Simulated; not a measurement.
# Pb4As2O10, PBE: a self-consistent calculation at fixed positions

Program: an electronic-structure code (development build), plane waves with its own PAW datasets. The cell is a known structure type with other elements put in, at an estimated volume. It was generated, and needn't be a real material.

## Input

Lengths are in Å, energies in eV and positions fractional. Keys for the starting density, mixing and convergence are left out.

```yaml
crystal:
  lattice:
    - [6.573014, 0.0, 0.0]
    - [1.727767, 7.366387, 0.0]
    - [-0.255547, -1.599802, 6.158283]
  atoms:
    - { symbol: Pb, position: [0.7499, 0.5008, 0.3925] }
    - { symbol: Pb, position: [0.2501, 0.4992, 0.6075] }
    - { symbol: Pb, position: [0.2647, 0.1869, 0.0214] }
    - { symbol: Pb, position: [0.7353, 0.8131, 0.9786] }
    - { symbol: As, position: [0.7518, 0.276, 0.8316] }
    - { symbol: As, position: [0.2482, 0.724, 0.1684] }
    - { symbol: O, position: [0.032, 0.14, 0.764] }
    - { symbol: O, position: [0.968, 0.86, 0.236] }
    - { symbol: O, position: [0.612, 0.125, 0.942] }
    - { symbol: O, position: [0.388, 0.875, 0.058] }
    - { symbol: O, position: [0.614, 0.333, 0.581] }
    - { symbol: O, position: [0.386, 0.667, 0.419] }
    - { symbol: O, position: [0.253, 0.498, 0.956] }
    - { symbol: O, position: [0.747, 0.502, 0.044] }
    - { symbol: O, position: [0.112, 0.302, 0.353] }
    - { symbol: O, position: [0.888, 0.698, 0.647] }
kpoints:
  mp_grid: { grid: [3, 3, 3], shift: [0.5, 0.0, 0.0] }
magnetization:
  spin_polarized: false
scf:
  occupations: { method: fermi_dirac }
  lower_state_search: "off"
hamiltonian:
  pseudopotentials: { kind: paw }
  xc: pbe
basis:
  ecutwfc: 420
```

## Result

- Free energy: -63001.2831 eV per cell, -3937.5802 eV per atom (its zero depends on the PAW datasets)
- Energy extrapolated to zero smearing: -63001.1966 eV per cell
- Valence electrons: 146
- k-points at the start of the run: 14
- Spin: not polarised

Electrons near each atom are the smooth valence density's integral over a sphere (radii in Å: Pb 1.40, As 1.40, O 0.95). The spheres may overlap, only waves up to 11 Å⁻¹ are summed, and the values aren't ionic charges.

| Atom | Electrons |
|---|---|
| Pb 1 | 11.98 |
| Pb 2 | 11.98 |
| Pb 3 | 11.97 |
| Pb 4 | 11.97 |
| As 5 | 14.68 |
| As 6 | 14.68 |
| O 7 | 5.54 |
| O 8 | 5.54 |
| O 9 | 5.60 |
| O 10 | 5.60 |
| O 11 | 5.59 |
| O 12 | 5.59 |
| O 13 | 5.62 |
| O 14 | 5.62 |
| O 15 | 5.53 |
| O 16 | 5.53 |

Long-wave Fourier components of the smooth valence density, as its integral over the cell times exp(-iG·r), in electrons:

| h k l | d, Å | Re | Im |
|---|---|---|---|
| 0 1 0 | 7.130 | -24.6 | 0.00 |
| 1 0 0 | 6.398 | 0.71 | 0.00 |
| 0 0 1 | 6.158 | 23.3 | 0.00 |
| 1 1 0 | 5.407 | 9.13 | 0.00 |
| 0 1 -1 | 5.377 | 1.08 | 0.00 |
| 1 0 1 | 4.479 | -23.8 | 0.00 |
| 1 1 -1 | 4.469 | 2.21 | 0.00 |
| 1 0 -1 | 4.396 | 10.6 | 0.00 |
| 1 -1 0 | 4.303 | -5.67 | 0.00 |
| 0 1 1 | 4.170 | 49.1 | 0.00 |
| 1 -1 1 | 3.836 | -9.96 | 0.00 |
| 1 1 1 | 3.751 | -21.6 | 0.00 |
| 0 2 0 | 3.565 | -19.9 | 0.00 |
| 0 2 -1 | 3.489 | -22.8 | 0.00 |

This state isn't known to be the ground state.
